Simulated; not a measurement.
# Ni4Ru6, PBEsol: a self-consistent calculation at fixed positions

Program: an electronic-structure code (development build), plane waves with its own PAW datasets. The cell is a known structure type with other elements put in, at an estimated volume. It was generated, and needn't be a real material.

## Input

Lengths are in Å, energies in eV and positions fractional. Keys for the starting density, mixing and convergence are left out.

```yaml
crystal:
  lattice:
    - [5.55827531, 0.0, 0.0]
    - [-2.77913765, 4.81361137, 0.0]
    - [0.0, -3.2090709, 5.06474873]
  atoms:
    - { symbol: Ni, position: [0.3553, 0.7106, 0.0659] }
    - { symbol: Ni, position: [0.1447, 0.2894, 0.4341] }
    - { symbol: Ni, position: [0.6447, 0.2894, 0.9341] }
    - { symbol: Ni, position: [0.8553, 0.7106, 0.5659] }
    - { symbol: Ru, position: [0.5559, 0.5, 0.75] }
    - { symbol: Ru, position: [0.25, 0.8059, 0.75] }
    - { symbol: Ru, position: [0.9441, 0.1941, 0.75] }
    - { symbol: Ru, position: [0.4441, 0.5, 0.25] }
    - { symbol: Ru, position: [0.75, 0.1941, 0.25] }
    - { symbol: Ru, position: [0.0559, 0.8059, 0.25] }
kpoints:
  mp_grid: { grid: [4, 5, 4], shift: [0.5, 0.0, 0.5] }
magnetization:
  spin_polarized: false
scf:
  occupations: { method: fermi_dirac }
  lower_state_search: "off"
hamiltonian:
  pseudopotentials: { kind: paw }
  xc: pbesol
basis:
  ecutwfc: 420
```

## Result

- Free energy: -58104.7030 eV per cell, -5810.4703 eV per atom (its zero depends on the PAW datasets)
- Energy extrapolated to zero smearing: -58104.4140 eV per cell
- Valence electrons: 168
- k-points at the start of the run: 40
- Spin: not polarised

Electrons near each atom are the smooth valence density's integral over a sphere (radii in Å: Ni 1.38, Ru 1.40). The spheres may overlap, only waves up to 11 Å⁻¹ are summed, and the values aren't ionic charges.

| Atom | Electrons |
|---|---|
| Ni 1 | 19.16 |
| Ni 2 | 19.16 |
| Ni 3 | 19.16 |
| Ni 4 | 19.16 |
| Ru 5 | 15.48 |
| Ru 6 | 15.48 |
| Ru 7 | 15.48 |
| Ru 8 | 15.48 |
| Ru 9 | 15.48 |
| Ru 10 | 15.48 |

Long-wave Fourier components of the smooth valence density, as its integral over the cell times exp(-iG·r), in electrons:

| h k l | d, Å | Re | Im |
|---|---|---|---|
| 1 0 -1 | 4.066 | -22.4 | 0.00 |
| 1 -1 1 | 4.066 | -22.4 | 0.00 |
| 0 1 0 | 4.066 | -22.4 | 0.00 |
| 0 1 -2 | 2.982 | -41.5 | 0.00 |
| 1 0 1 | 2.982 | -41.5 | 0.00 |
| 1 -1 -1 | 2.982 | -41.5 | 0.00 |
| 2 -1 0 | 2.779 | 26.3 | 0.00 |
| 1 1 -1 | 2.779 | 26.3 | 0.00 |
| 1 -2 1 | 2.779 | 26.3 | 0.00 |
| 0 0 2 | 2.532 | -14.8 | 0.00 |
| 2 -1 1 | 2.436 | -38.7 | 0.00 |
| 2 -1 -1 | 2.436 | 38.7 | 0.00 |
| 1 1 0 | 2.436 | 38.7 | 0.00 |
| 1 1 -2 | 2.436 | -38.7 | 0.00 |

This state isn't known to be the ground state.
